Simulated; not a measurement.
# SrAs4Rh6, r2SCAN: a self-consistent calculation at fixed positions

Program: an electronic-structure code (development build), plane waves with its own PAW datasets. The cell matches entry 1522256 of the Crystallography Open Database, at 1.018 times its volume per atom.

## Input

Lengths are in Å, energies in eV and positions fractional. Keys for the starting density, mixing and convergence are left out.

```yaml
crystal:
  lattice:
    - [7.256984, 0.0, 0.0]
    - [-3.628492, 6.284736, 0.0]
    - [0.0, 0.0, 3.845779]
  atoms:
    - { symbol: Sr, position: [0.0, 0.0, 0.0] }
    - { symbol: As, position: [0.8095, 0.1905, 0.5] }
    - { symbol: As, position: [0.381, 0.1905, 0.5] }
    - { symbol: As, position: [0.8095, 0.619, 0.5] }
    - { symbol: Rh, position: [0.5347, 0.4653, 0.0] }
    - { symbol: Rh, position: [0.9306, 0.4653, 0.0] }
    - { symbol: Rh, position: [0.5347, 0.0694, 0.0] }
    - { symbol: As, position: [0.3333, 0.6667, 0.0] }
    - { symbol: Rh, position: [0.2022, 0.7978, 0.5] }
    - { symbol: Rh, position: [0.5956, 0.7978, 0.5] }
    - { symbol: Rh, position: [0.2022, 0.4044, 0.5] }
kpoints:
  mp_grid: { grid: [3, 3, 5], shift: [0.0, 0.0, 0.5] }
magnetization:
  spin_polarized: false
scf:
  occupations: { method: fermi_dirac, width: 0.0229 }
  lower_state_search: "off"
hamiltonian:
  pseudopotentials: { kind: paw }
  xc: r2scan
basis:
  ecutwfc: 500
```

## Result

- Free energy: -61512.5324 eV per cell, -5592.0484 eV per atom (its zero depends on the PAW datasets)
- Energy extrapolated to zero smearing: -61512.5290 eV per cell
- Valence electrons: 172
- k-points at the start of the run: 12
- Spin: not polarised

Electrons near each atom are the smooth valence density's integral over a sphere (radii in Å: Sr 1.40, As 1.40, Rh 1.40). The spheres may overlap, only waves up to 11 Å⁻¹ are summed, and the values aren't ionic charges.

| Atom | Electrons |
|---|---|
| Sr 1 | 8.18 |
| As 2 | 14.40 |
| As 3 | 14.40 |
| As 4 | 14.40 |
| Rh 5 | 16.39 |
| Rh 6 | 16.39 |
| Rh 7 | 16.39 |
| As 8 | 14.61 |
| Rh 9 | 16.47 |
| Rh 10 | 16.47 |
| Rh 11 | 16.47 |

Long-wave Fourier components of the smooth valence density, as its integral over the cell times exp(-iG·r), in electrons:

| h k l | d, Å | Re | Im |
|---|---|---|---|
| 1 0 0 | 6.285 | -18.1 | -3.18 |
| 0 1 0 | 6.285 | -18.1 | 3.18 |
| 1 -1 0 | 6.285 | -18.1 | 3.17 |
| 0 0 1 | 3.846 | -17.1 | 0.00 |
| 1 1 0 | 3.628 | -6.39 | 0.00 |
| 2 -1 0 | 3.628 | -6.39 | 0.01 |
| 1 -2 0 | 3.628 | -6.39 | 0.01 |
| 0 1 1 | 3.280 | -9.59 | -3.64 |
| 0 1 -1 | 3.280 | -9.59 | -3.64 |
| 1 0 1 | 3.280 | -9.59 | 3.64 |
| 1 0 -1 | 3.280 | -9.59 | 3.64 |
| 1 -1 1 | 3.280 | -9.59 | -3.65 |
| 1 -1 -1 | 3.280 | -9.59 | -3.65 |
| 2 0 0 | 3.142 | -1.70 | 9.32 |

This state isn't known to be the ground state.
